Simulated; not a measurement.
# SrSe, r2SCAN: a self-consistent calculation at fixed positions

Program: an electronic-structure code (development build), plane waves with its own PAW datasets. The cell is a known structure type with other elements put in, at an estimated volume. It was generated, and needn't be a real material.

## Input

Lengths are in Å, energies in eV and positions fractional. Keys for the starting density, mixing and convergence are left out.

```yaml
crystal:
  lattice:
    - [0.0, 3.133817, 3.133817]
    - [3.133817, 0.0, 3.133817]
    - [3.133817, 3.133817, 0.0]
  atoms:
    - { symbol: Sr, position: [0.0, 0.0, 0.0] }
    - { symbol: Se, position: [0.5, 0.5, 0.5] }
kpoints:
  mp_grid: { grid: [5, 5, 5], shift: [0.0, 0.0, 0.0] }
magnetization:
  spin_polarized: false
scf:
  occupations: { method: fermi_dirac }
  lower_state_search: "off"
hamiltonian:
  pseudopotentials: { kind: paw }
  xc: r2scan
basis:
  ecutwfc: 500
```

## Result

- Free energy: -9037.9986 eV per cell, -4518.9993 eV per atom (its zero depends on the PAW datasets)
- Energy extrapolated to zero smearing: -9037.9986 eV per cell
- Valence electrons: 26
- k-points at the start of the run: 10
- Spin: not polarised

Electrons near each atom are the smooth valence density's integral over a sphere (radii in Å: Sr 1.40, Se 1.40). The spheres may overlap, only waves up to 11 Å⁻¹ are summed, and the values aren't ionic charges.

| Atom | Electrons |
|---|---|
| Sr 1 | 8.05 |
| Se 2 | 15.16 |

Long-wave Fourier components of the smooth valence density, as its integral over the cell times exp(-iG·r), in electrons:

| h k l | d, Å | Re | Im |
|---|---|---|---|
| 0 0 1 | 3.619 | -6.67 | 0.00 |
| 0 1 0 | 3.619 | -6.67 | 0.00 |
| 1 0 0 | 3.619 | -6.67 | 0.00 |
| 1 1 1 | 3.619 | -6.67 | 0.00 |
| 0 1 1 | 3.134 | 16.2 | 0.00 |
| 1 0 1 | 3.134 | 16.2 | 0.00 |
| 1 1 0 | 3.134 | 16.2 | 0.00 |
| 1 2 1 | 2.216 | 11.5 | 0.00 |
| 2 1 1 | 2.216 | 11.5 | 0.00 |
| 0 1 -1 | 2.216 | 11.5 | 0.00 |
| 1 0 -1 | 2.216 | 11.5 | 0.00 |
| 1 1 2 | 2.216 | 11.5 | 0.00 |
| 1 -1 0 | 2.216 | 11.5 | 0.00 |
| 1 2 2 | 1.890 | -5.24 | 0.00 |

This state isn't known to be the ground state.
